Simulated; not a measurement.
# Ti2Gd2Si2, PBE: a self-consistent calculation at fixed positions

Program: an electronic-structure code (development build), plane waves with its own PAW datasets. The cell is strained, with displaced atoms. It was generated, and needn't be a real material.

## Input

Lengths are in Å, energies in eV and positions fractional. Keys for the starting density, mixing and convergence are left out.

```yaml
crystal:
  lattice:
    - [3.934578, -0.033323, 0.009371]
    - [-0.033323, 4.03959, -0.003514]
    - [0.017694, -0.006635, 7.66968]
  atoms:
    - { symbol: Ti, position: [0.744752, 0.227274, 0.005631] }
    - { symbol: Ti, position: [0.194155, 0.716494, 0.986993] }
    - { symbol: Gd, position: [0.25482, 0.240327, 0.650991] }
    - { symbol: Gd, position: [0.766434, 0.742153, 0.333863] }
    - { symbol: Si, position: [0.241412, 0.250577, 0.251328] }
    - { symbol: Si, position: [0.743558, 0.735171, 0.753514] }
kpoints:
  mp_grid: { grid: [5, 5, 3], shift: [0.0, 0.5, 0.0] }
magnetization:
  spin_polarized: false
scf:
  occupations: { method: fermi_dirac }
  lower_state_search: "off"
hamiltonian:
  pseudopotentials: { kind: paw }
  xc: pbe
basis:
  ecutwfc: 420
```

## Result

- Free energy: -24924.5404 eV per cell, -4154.0901 eV per atom (its zero depends on the PAW datasets)
- Energy extrapolated to zero smearing: -24923.6962 eV per cell
- Valence electrons: 68
- k-points at the start of the run: 38
- Spin: not polarised

Electrons near each atom are the smooth valence density's integral over a sphere (radii in Å: Ti 1.40, Gd 1.40, Si 1.40). The spheres may overlap, only waves up to 11 Å⁻¹ are summed, and the values aren't ionic charges.

| Atom | Electrons |
|---|---|
| Ti 1 | 10.93 |
| Ti 2 | 10.96 |
| Gd 3 | 15.92 |
| Gd 4 | 15.95 |
| Si 5 | 3.47 |
| Si 6 | 3.49 |

Long-wave Fourier components of the smooth valence density, as its integral over the cell times exp(-iG·r), in electrons:

| h k l | d, Å | Re | Im |
|---|---|---|---|
| 0 0 1 | 7.670 | 4.32 | -0.34 |
| 0 1 0 | 4.039 | -0.68 | -0.10 |
| 1 0 0 | 3.934 | 3.74 | 0.47 |
| 0 0 2 | 3.835 | 2.88 | -0.05 |
| 0 1 -1 | 3.576 | -16.5 | 0.12 |
| 0 1 1 | 3.571 | 15.1 | 1.68 |
| 1 0 1 | 3.507 | 19.7 | 0.29 |
| 1 0 -1 | 3.494 | -15.4 | 2.82 |
| 1 -1 0 | 2.842 | 8.01 | -2.63 |
| 1 1 0 | 2.795 | -8.98 | 4.89 |
| 0 1 -2 | 2.783 | 19.0 | -0.59 |
| 0 1 2 | 2.779 | -19.6 | -3.12 |
| 1 0 2 | 2.752 | -14.4 | 0.42 |
| 1 0 -2 | 2.740 | 17.6 | -2.76 |

This state isn't known to be the ground state.
